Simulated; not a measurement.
# Cd3Y, a composed functional: a self-consistent calculation at fixed positions

Program: an electronic-structure code (development build), plane waves with its own PAW datasets. The cell is strained, with displaced atoms. It was generated, and needn't be a real material.

## Input

Lengths are in Å, energies in eV and positions fractional. Keys for the starting density, mixing and convergence are left out.

```yaml
crystal:
  lattice:
    - [-0.035029, 3.783488, 3.787393]
    - [3.640726, 0.0085, 3.743864]
    - [3.557424, 3.656657, 0.091802]
  atoms:
    - { symbol: Cd, position: [0.250661, 0.237624, 0.237445] }
    - { symbol: Cd, position: [0.726524, 0.749427, 0.739781] }
    - { symbol: "Y", position: [0.983185, 0.988083, 0.031209] }
    - { symbol: Cd, position: [0.478716, 0.514223, 0.493283] }
kpoints:
  mp_grid: { grid: [4, 4, 4], shift: [0.0, 0.5, 0.5] }
magnetization:
  spin_polarized: false
scf:
  occupations: { method: fermi_dirac }
  lower_state_search: "off"
hamiltonian:
  pseudopotentials: { kind: paw }
  xc: { exchange: rpw86, correlation: lyp }
basis:
  ecutwfc: 420
```

## Result

- Free energy: -28781.8956 eV per cell, -7195.4739 eV per atom (its zero depends on the PAW datasets)
- Energy extrapolated to zero smearing: -28781.8700 eV per cell
- Valence electrons: 71
- k-points at the start of the run: 32
- Spin: not polarised

Electrons near each atom are the smooth valence density's integral over a sphere (radii in Å: Cd 1.40, Y 1.40). The spheres may overlap, only waves up to 11 Å⁻¹ are summed, and the values aren't ionic charges.

| Atom | Electrons |
|---|---|
| Cd 1 | 18.81 |
| Cd 2 | 18.82 |
| Y 3 | 8.86 |
| Cd 4 | 18.72 |

Long-wave Fourier components of the smooth valence density, as the integral over the cell of the density times exp(-iG·r), in electrons:

| h k l | d, Å | Re | Im |
|---|---|---|---|
| 1 0 0 | 4.330 | -11.4 | -1.58 |
| 1 1 1 | 4.275 | -7.94 | -1.35 |
| 0 1 0 | 4.266 | -7.75 | 2.04 |
| 0 0 1 | 4.137 | -8.88 | -2.06 |
| 1 1 0 | 3.718 | -8.72 | -1.57 |
| 1 0 1 | 3.712 | -8.70 | -2.29 |
| 0 1 1 | 3.615 | -8.66 | -4.85 |
| 2 1 1 | 2.676 | 40.3 | 9.33 |
| 1 -1 0 | 2.633 | 40.6 | 3.58 |
| 1 2 1 | 2.610 | 40.1 | 5.62 |
| 0 1 -1 | 2.580 | 40.0 | -1.18 |
| 1 0 -1 | 2.574 | 39.8 | 2.35 |
| 1 1 2 | 2.549 | 38.8 | 6.64 |
| 2 0 1 | 2.274 | -3.50 | -2.54 |

This state isn't known to be the ground state.
